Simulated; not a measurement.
# Li2V4O8, PBE +U: a self-consistent calculation at fixed positions

Program: an electronic-structure code (development build), plane waves with its own PAW datasets. The cell is a known structure type with other elements put in, at an estimated volume. It was generated, and needn't be a real material.

## Input

Lengths are in Å, energies in eV and positions fractional. Keys for the starting density, mixing and convergence are left out.

```yaml
crystal:
  lattice:
    - [0.0, 4.10255505, 4.10255505]
    - [4.10255505, 0.0, 4.10255505]
    - [4.10255505, 4.10255505, 0.0]
  atoms:
    - { symbol: Li, position: [0.0, 0.0, 0.0] }
    - { symbol: Li, position: [0.25, 0.25, 0.25] }
    - { symbol: V, position: [0.625, 0.625, 0.625], spin: 2.0 }
    - { symbol: V, position: [0.125, 0.625, 0.625], spin: 2.0 }
    - { symbol: V, position: [0.625, 0.625, 0.125], spin: 2.0 }
    - { symbol: V, position: [0.625, 0.125, 0.625], spin: 2.0 }
    - { symbol: O, position: [0.3859, 0.3859, 0.3859] }
    - { symbol: O, position: [0.4077, 0.8641, 0.8641] }
    - { symbol: O, position: [0.3859, 0.3859, 0.8423] }
    - { symbol: O, position: [0.8641, 0.4077, 0.8641] }
    - { symbol: O, position: [0.8423, 0.3859, 0.3859] }
    - { symbol: O, position: [0.8641, 0.8641, 0.8641] }
    - { symbol: O, position: [0.3859, 0.8423, 0.3859] }
    - { symbol: O, position: [0.8641, 0.8641, 0.4077] }
kpoints:
  mp_grid: { grid: [4, 4, 4], shift: [0.0, 0.0, 0.0] }
magnetization:
  spin_polarized: true
scf:
  occupations: { method: fermi_dirac }
hamiltonian:
  pseudopotentials: { kind: paw }
  xc: pbe
  hubbard:
    projectors: all-electron-ortho-atomic
    sites: [{ species: V, l: d, u_eff: 3.46 }]
basis:
  ecutwfc: 420
```

## Result

- Free energy: -16599.8139 eV per cell, -1185.7010 eV per atom (its zero depends on the PAW datasets)
- Energy extrapolated to zero smearing: -16599.7843 eV per cell
- Valence electrons: 106
- k-points at the start of the run: 36 (the crystal's symmetry wasn't imposed)
- Spin: collinear
- Total spin moment of the cell: about 6.0 μB

Electrons near each atom are the smooth valence density's integral over a sphere (radii in Å: Li 1.40, V 1.40, O 0.95). The spheres may overlap, only waves up to 11 Å⁻¹ are summed, and the values aren't ionic charges. The spin moments are the program's own, from other spheres that don't overlap.

| Atom | Electrons | Spin moment, μB |
|---|---|---|
| Li 1 | 3.79 | 0.01 |
| Li 2 | 3.79 | 0.01 |
| V 3 | 13.20 | 1.26 |
| V 4 | 13.14 | 1.06 |
| V 5 | 13.20 | 1.26 |
| V 6 | 13.20 | 1.26 |
| O 7 | 5.79 | -0.04 |
| O 8 | 5.80 | -0.02 |
| O 9 | 5.79 | -0.04 |
| O 10 | 5.79 | -0.04 |
| O 11 | 5.80 | -0.02 |
| O 12 | 5.79 | -0.04 |
| O 13 | 5.79 | -0.04 |
| O 14 | 5.79 | -0.04 |

Long-wave Fourier components of the smooth valence density, as its integral over the cell times exp(-iG·r), in electrons:

| h k l | d, Å | Re | Im |
|---|---|---|---|
| 0 0 1 | 4.737 | -15.5 | 15.5 |
| 0 1 0 | 4.737 | -15.5 | 15.5 |
| 1 0 0 | 4.737 | -15.5 | 15.5 |
| 1 1 1 | 4.737 | -15.5 | -15.5 |
| 0 1 1 | 4.103 | 0.00 | 0.07 |
| 1 0 1 | 4.103 | 0.00 | -0.07 |
| 1 1 0 | 4.103 | 0.00 | -0.07 |
| 0 1 -1 | 2.901 | 4.49 | 0.00 |
| 1 0 -1 | 2.901 | 4.58 | 0.00 |
| 1 1 2 | 2.901 | 4.49 | 0.00 |
| 1 2 1 | 2.901 | 4.49 | 0.00 |
| 1 -1 0 | 2.901 | 4.58 | 0.00 |
| 2 1 1 | 2.901 | 4.58 | 0.00 |
| 0 1 2 | 2.474 | 10.9 | 10.9 |

This state isn't known to be the ground state.
